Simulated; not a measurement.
# PtSn2, r2SCAN: a self-consistent calculation at fixed positions

Program: an electronic-structure code (development build), plane waves with its own PAW datasets. The cell matches entry 1523389 of the Crystallography Open Database, at 1.018 times its volume per atom.

## Input

Lengths are in Å, energies in eV and positions fractional. Keys for the starting density, mixing and convergence are left out.

```yaml
crystal:
  lattice:
    - [0.0, 3.23566252, 3.23566252]
    - [3.23566252, 0.0, 3.23566252]
    - [3.23566252, 3.23566252, 0.0]
  atoms:
    - { symbol: Pt, position: [0.0, 0.0, 0.0] }
    - { symbol: Sn, position: [0.25, 0.25, 0.25] }
    - { symbol: Sn, position: [0.75, 0.75, 0.75] }
kpoints:
  mp_grid: { grid: [5, 5, 5], shift: [0.0, 0.0, 0.0] }
magnetization:
  spin_polarized: false
scf:
  occupations: { method: fermi_dirac, width: 0.1232 }
  lower_state_search: "off"
hamiltonian:
  pseudopotentials: { kind: paw }
  xc: r2scan
basis:
  ecutwfc: 500
```

## Result

- Free energy: -24615.3842 eV per cell, -8205.1281 eV per atom (its zero depends on the PAW datasets)
- Energy extrapolated to zero smearing: -24615.3556 eV per cell
- Valence electrons: 46
- k-points at the start of the run: 10
- Spin: not polarised

Electrons near each atom are the smooth valence density's integral over a sphere (radii in Å: Pt 1.40, Sn 1.40). The spheres may overlap, only waves up to 11 Å⁻¹ are summed, and the values aren't ionic charges.

| Atom | Electrons |
|---|---|
| Pt 1 | 17.12 |
| Sn 2 | 12.26 |
| Sn 3 | 12.26 |

Long-wave Fourier components of the smooth valence density, as its integral over the cell times exp(-iG·r), in electrons:

| h k l | d, Å | Re | Im |
|---|---|---|---|
| 0 0 1 | 3.736 | 13.0 | 0.00 |
| 0 1 0 | 3.736 | 13.0 | 0.00 |
| 1 0 0 | 3.736 | 13.0 | 0.00 |
| 1 1 1 | 3.736 | 13.0 | 0.00 |
| 0 1 1 | 3.236 | -5.69 | 0.00 |
| 1 0 1 | 3.236 | -5.69 | 0.00 |
| 1 1 0 | 3.236 | -5.69 | 0.00 |
| 1 2 1 | 2.288 | 20.2 | 0.00 |
| 2 1 1 | 2.288 | 20.2 | 0.00 |
| 0 1 -1 | 2.288 | 20.2 | 0.00 |
| 1 0 -1 | 2.288 | 20.2 | 0.00 |
| 1 1 2 | 2.288 | 20.2 | 0.00 |
| 1 -1 0 | 2.288 | 20.2 | 0.00 |
| 0 1 2 | 1.951 | 5.98 | 0.00 |

This state isn't known to be the ground state.
